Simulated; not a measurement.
# RbCd4As3, a composed functional: a self-consistent calculation at fixed positions

Program: an electronic-structure code (development build), plane waves with its own PAW datasets. The cell is a known structure type with other elements put in, at an estimated volume, with no exact symmetry. It was generated, and needn't be a real material.

## Input

Lengths are in Å, energies in eV and positions fractional. Keys for the starting density, mixing and convergence are left out.

```yaml
crystal:
  lattice:
    - [4.45948881, 0.0254706, 0.02190778]
    - [-2.2076864, 3.8457107, -0.07780545]
    - [-2.16210263, 1.06098483, 12.16176208]
  atoms:
    - { symbol: Rb, position: [0.548396, 0.539044, 0.516368] }
    - { symbol: Cd, position: [0.073418, 0.92872, 0.242086] }
    - { symbol: Cd, position: [0.896413, 0.127125, 0.737101] }
    - { symbol: Cd, position: [0.303661, 0.741044, 0.933063] }
    - { symbol: Cd, position: [0.716189, 0.353397, 0.112158] }
    - { symbol: As, position: [0.261682, 0.868904, 0.692538] }
    - { symbol: As, position: [0.761497, 0.219754, 0.295842] }
    - { symbol: As, position: [0.013979, 0.00086, 0.99137] }
kpoints:
  mp_grid: { grid: [5, 5, 2], shift: [0.5, 0.0, 0.5] }
magnetization:
  spin_polarized: false
scf:
  occupations: { method: fermi_dirac, width: 0.0212 }
  lower_state_search: "off"
hamiltonian:
  pseudopotentials: { kind: paw }
  xc: { exchange: { slater: 0.56, rpw86: 0.44 }, correlation: vwn5 }
basis:
  ecutwfc: 420
```

## Result

- Free energy: -50664.1613 eV per cell, -6333.0202 eV per atom (its zero depends on the PAW datasets)
- Energy extrapolated to zero smearing: -50664.1613 eV per cell
- Valence electrons: 134
- k-points at the start of the run: 25
- Spin: not polarised

Electrons near each atom are the smooth valence density's integral over a sphere (radii in Å: Rb 1.40, Cd 1.40, As 1.40). The spheres may overlap, only waves up to 11 Å⁻¹ are summed, and the values aren't ionic charges.

| Atom | Electrons |
|---|---|
| Rb 1 | 7.48 |
| Cd 2 | 18.86 |
| Cd 3 | 18.85 |
| Cd 4 | 18.84 |
| Cd 5 | 18.94 |
| As 6 | 14.16 |
| As 7 | 14.33 |
| As 8 | 14.19 |

Long-wave Fourier components of the smooth valence density, as its integral over the cell times exp(-iG·r), in electrons:

| h k l | d, Å | Re | Im |
|---|---|---|---|
| 0 0 1 | 12.189 | 28.8 | -3.33 |
| 0 0 2 | 6.095 | -21.9 | -10.6 |
| 0 0 3 | 4.063 | 24.2 | 7.62 |
| 1 0 0 | 3.855 | 24.2 | 3.55 |
| 0 1 0 | 3.849 | 31.0 | -2.84 |
| 1 -1 -1 | 3.810 | 19.9 | -0.81 |
| 1 0 -1 | 3.802 | -12.1 | -1.64 |
| 1 -1 0 | 3.779 | -16.2 | -8.16 |
| 0 1 1 | 3.747 | -10.2 | 12.6 |
| 0 1 -1 | 3.598 | 20.2 | -2.98 |
| 1 0 1 | 3.561 | 29.4 | -7.44 |
| 1 -1 -2 | 3.509 | 30.2 | 2.48 |
| 1 0 -2 | 3.440 | -34.2 | -9.00 |
| 1 -1 1 | 3.438 | -33.2 | -7.43 |

This state isn't known to be the ground state.
